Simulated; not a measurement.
# Ge4Ce2Rh2, a composed functional: a self-consistent calculation at fixed positions

Program: an electronic-structure code (development build), plane waves with its own PAW datasets. The cell is a known structure type with other elements put in, at an estimated volume. It was generated, and needn't be a real material.

## Input

Lengths are in Å, energies in eV and positions fractional. Keys for the starting density, mixing and convergence are left out.

```yaml
crystal:
  lattice:
    - [4.266942, 0.0, 0.0]
    - [2.133471, -8.432123, 0.0]
    - [0.0, 0.0, -4.227989]
  atoms:
    - { symbol: Ge, position: [0.4572, 0.0856, 0.75] }
    - { symbol: Ge, position: [0.5428, 0.9144, 0.25] }
    - { symbol: Ce, position: [0.1087, 0.7826, 0.75] }
    - { symbol: Ce, position: [0.8913, 0.2174, 0.25] }
    - { symbol: Ge, position: [0.7483, 0.5034, 0.75] }
    - { symbol: Ge, position: [0.2517, 0.4966, 0.25] }
    - { symbol: Rh, position: [0.3179, 0.3642, 0.75] }
    - { symbol: Rh, position: [0.6821, 0.6358, 0.25] }
kpoints:
  mp_grid: { grid: [4, 2, 4], shift: [0.5, 0.0, 0.5] }
magnetization:
  spin_polarized: false
scf:
  occupations: { method: fermi_dirac }
  lower_state_search: "off"
hamiltonian:
  pseudopotentials: { kind: paw }
  xc:
    exchange: { pbe: { weight: 1.0, kappa: 1.259, mu: 0.18 } }
    correlation: { pbe: { weight: 1.0, beta: 0.0668 } }
basis:
  ecutwfc: 420
```

## Result

- Free energy: -42955.3051 eV per cell, -5369.4131 eV per atom (its zero depends on the PAW datasets)
- Energy extrapolated to zero smearing: -42955.1177 eV per cell
- Valence electrons: 114
- k-points at the start of the run: 8
- Spin: not polarised

Electrons near each atom are the smooth valence density's integral over a sphere (radii in Å: Ge 1.40, Ce 1.40, Rh 1.40). The spheres may overlap, only waves up to 11 Å⁻¹ are summed, and the values aren't ionic charges.

| Atom | Electrons |
|---|---|
| Ge 1 | 13.19 |
| Ge 2 | 13.19 |
| Ce 3 | 9.33 |
| Ce 4 | 9.33 |
| Ge 5 | 13.47 |
| Ge 6 | 13.47 |
| Rh 7 | 16.76 |
| Rh 8 | 16.76 |

Long-wave Fourier components of the smooth valence density, as the integral over the cell of the density times exp(-iG·r), in electrons:

| h k l | d, Å | Re | Im |
|---|---|---|---|
| 0 1 0 | 8.432 | -20.5 | 0.00 |
| 0 2 0 | 4.216 | 16.7 | 0.00 |
| 1 0 0 | 4.137 | -22.1 | 0.00 |
| 1 1 0 | 4.137 | -22.1 | 0.00 |
| 0 1 1 | 3.780 | 17.4 | 0.00 |
| 0 1 -1 | 3.780 | -17.4 | 0.00 |
| 1 2 0 | 3.399 | 3.95 | 0.00 |
| 1 -1 0 | 3.399 | 3.94 | 0.00 |
| 0 2 1 | 2.985 | -6.87 | 0.00 |
| 0 2 -1 | 2.985 | 6.87 | 0.00 |
| 1 0 1 | 2.957 | 10.8 | 0.00 |
| 1 0 -1 | 2.957 | -10.8 | 0.00 |
| 1 1 1 | 2.957 | -10.8 | 0.00 |
| 1 1 -1 | 2.957 | 10.8 | 0.00 |

This state isn't known to be the ground state. Spin polarisation was switched off, and a magnetic state may lie much lower.
